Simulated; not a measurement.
# Mn4Ge4Y4, PBE: a self-consistent calculation at fixed positions

Program: an electronic-structure code (development build), plane waves with its own PAW datasets. The cell is strained, with displaced atoms. It was generated, and needn't be a real material.

## Input

Lengths are in Å, energies in eV and positions fractional. Keys for the starting density, mixing and convergence are left out.

```yaml
crystal:
  lattice:
    - [7.186885, 0.111428, 0.045508]
    - [0.064977, 4.133627, 0.015473]
    - [0.05279, 0.030781, 8.019216]
  atoms:
    - { symbol: Mn, position: [0.144563, 0.235166, 0.070379] }
    - { symbol: Mn, position: [0.343998, 0.72385, 0.578055] }
    - { symbol: Mn, position: [0.6633, 0.252153, 0.443331] }
    - { symbol: Mn, position: [0.844989, 0.749702, 0.96031] }
    - { symbol: Ge, position: [0.268875, 0.301549, 0.355606] }
    - { symbol: Ge, position: [0.210856, 0.761034, 0.894877] }
    - { symbol: Ge, position: [0.779186, 0.254537, 0.131668] }
    - { symbol: Ge, position: [0.739094, 0.725146, 0.61695] }
    - { symbol: "Y", position: [0.041862, 0.227412, 0.673619] }
    - { symbol: "Y", position: [0.462409, 0.753692, 0.169714] }
    - { symbol: "Y", position: [0.522067, 0.272856, 0.805471] }
    - { symbol: "Y", position: [0.005749, 0.742998, 0.316363] }
kpoints:
  mp_grid: { grid: [3, 4, 3], shift: [0.0, 0.0, 0.0] }
magnetization:
  spin_polarized: false
scf:
  occupations: { method: fermi_dirac }
  lower_state_search: "off"
hamiltonian:
  pseudopotentials: { kind: paw }
  xc: pbe
basis:
  ecutwfc: 420
```

## Result

- Free energy: -48172.0693 eV per cell, -4014.3391 eV per atom (its zero depends on the PAW datasets)
- Energy extrapolated to zero smearing: -48171.7233 eV per cell
- Valence electrons: 160
- k-points at the start of the run: 19
- Spin: not polarised

Electrons near each atom are the smooth valence density's integral over a sphere (radii in Å: Mn 1.40, Ge 1.40, Y 1.40). The spheres may overlap, only waves up to 11 Å⁻¹ are summed, and the values aren't ionic charges.

| Atom | Electrons |
|---|---|
| Mn 1 | 14.50 |
| Mn 2 | 14.28 |
| Mn 3 | 14.29 |
| Mn 4 | 14.32 |
| Ge 5 | 13.20 |
| Ge 6 | 13.16 |
| Ge 7 | 13.11 |
| Ge 8 | 13.05 |
| Y 9 | 8.91 |
| Y 10 | 8.92 |
| Y 11 | 8.90 |
| Y 12 | 9.03 |

Long-wave Fourier components of the smooth valence density, as the integral over the cell of the density times exp(-iG·r), in electrons:

| h k l | d, Å | Re | Im |
|---|---|---|---|
| 0 0 1 | 8.019 | 1.78 | -3.65 |
| 1 0 0 | 7.184 | 4.57 | -2.61 |
| 1 0 1 | 5.385 | 18.1 | -5.12 |
| 1 0 -1 | 5.317 | 19.8 | 1.17 |
| 0 1 0 | 4.132 | -6.16 | 0.48 |
| 0 0 2 | 4.009 | 16.7 | -8.33 |
| 0 1 1 | 3.684 | -17.8 | 3.49 |
| 0 1 -1 | 3.662 | 29.8 | 1.44 |
| 1 1 0 | 3.631 | 5.72 | 1.42 |
| 2 0 0 | 3.592 | -33.6 | -2.70 |
| 1 -1 0 | 3.534 | 1.85 | 0.38 |
| 1 0 2 | 3.520 | 15.4 | 6.13 |
| 1 0 -2 | 3.482 | -9.17 | 6.09 |
| 1 1 1 | 3.324 | -2.78 | -1.79 |

This state isn't known to be the ground state. Spin polarisation was switched off, and a magnetic state may lie much lower.
